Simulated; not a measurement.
# TbBi2ClO4, a composed functional +U: a self-consistent calculation at fixed positions

Program: an electronic-structure code (development build), plane waves with its own PAW datasets. The cell is a slab in vacuum. It was generated, and needn't be a real material.

## Input

Lengths are in Å, energies in eV and positions fractional. Keys for the starting density, mixing and convergence are left out.

```yaml
crystal:
  lattice:
    - [8.990076, 0.0, 0.0]
    - [-0.029947, -3.890191, 0.0]
    - [0.0, 0.0, 12.362466]
  atoms:
    - { symbol: Tb, position: [0.007821, 0.978134, 0.231445] }
    - { symbol: Bi, position: [0.724217, 0.53166, 0.088857] }
    - { symbol: Bi, position: [0.277297, 0.503043, 0.084951] }
    - { symbol: Cl, position: [0.498566, 0.016279, 0.222791] }
    - { symbol: O, position: [0.854612, 0.991723, 0.063171] }
    - { symbol: O, position: [0.850936, 0.514721, 0.233863] }
    - { symbol: O, position: [0.153954, 0.002307, 0.07678] }
    - { symbol: O, position: [0.153434, 0.505208, 0.242131] }
kpoints:
  mp_grid: { grid: [2, 5, 1], shift: [0.0, 0.5, 0.0] }
magnetization:
  spin_polarized: true
scf:
  occupations: { method: gaussian, width: 0.0551 }
hamiltonian:
  pseudopotentials: { kind: paw }
  xc: { exchange: r2scan, correlation: pbe }
  hubbard:
    projectors: all-electron-ortho-atomic
    sites: [{ species: Tb, l: f, u_eff: 2.26 }]
basis:
  ecutwfc: 500
```

## Result

- Free energy: -38134.7989 eV per cell, -4766.8499 eV per atom (its zero depends on the PAW datasets)
- Energy extrapolated to zero smearing: -38134.7989 eV per cell
- Valence electrons: 80
- k-points at the start of the run: 6
- Spin: collinear
- Total spin moment of the cell: about 6.0 μB

Electrons near each atom are the smooth valence density's integral over a sphere (radii in Å: Tb 1.40, Bi 1.40, Cl 1.28, O 0.95). The spheres may overlap, only waves up to 11 Å⁻¹ are summed, and the values aren't ionic charges. The spin moments are the program's own, from other spheres that don't overlap.

| Atom | Electrons | Spin moment, μB |
|---|---|---|
| Tb 1 | 16.65 | 5.91 |
| Bi 2 | 12.65 | 0.00 |
| Bi 3 | 12.58 | 0.00 |
| Cl 4 | 6.16 | 0.00 |
| O 5 | 5.62 | -0.01 |
| O 6 | 5.68 | -0.01 |
| O 7 | 5.67 | -0.01 |
| O 8 | 5.66 | -0.01 |

Eigenvalues of the Hubbard occupation matrices (spin up; spin down):

- Tb 1 4f: 1.00 1.00 1.00 1.00 1.00 1.00 1.00; 0.00 0.01 0.01 0.01 0.02 0.03 1.00

Long-wave Fourier components of the smooth valence density, as its integral over the cell times exp(-iG·r), in electrons:

| h k l | d, Å | Re | Im |
|---|---|---|---|
| 0 0 1 | 12.363 | 39.2 | -56.6 |
| 1 0 0 | 8.990 | 20.2 | -1.13 |
| 1 0 1 | 7.271 | 3.03 | -17.8 |
| 1 0 -1 | 7.271 | 5.36 | 17.9 |
| 0 0 2 | 6.181 | -14.3 | -38.3 |
| 1 0 2 | 5.093 | -13.6 | -3.39 |
| 1 0 -2 | 5.093 | -13.4 | 5.35 |
| 2 0 0 | 4.495 | -7.41 | -0.84 |
| 2 0 1 | 4.224 | -18.6 | -3.18 |
| 2 0 -1 | 4.224 | -15.6 | 4.52 |
| 0 0 3 | 4.121 | -8.23 | -2.57 |
| 0 1 0 | 3.890 | -1.18 | 4.30 |
| 1 0 3 | 3.746 | -1.62 | 11.9 |
| 1 0 -3 | 3.746 | -2.50 | -12.0 |

This state isn't known to be the ground state. An open f shell has many self-consistent states, and a run often ends in a higher one.
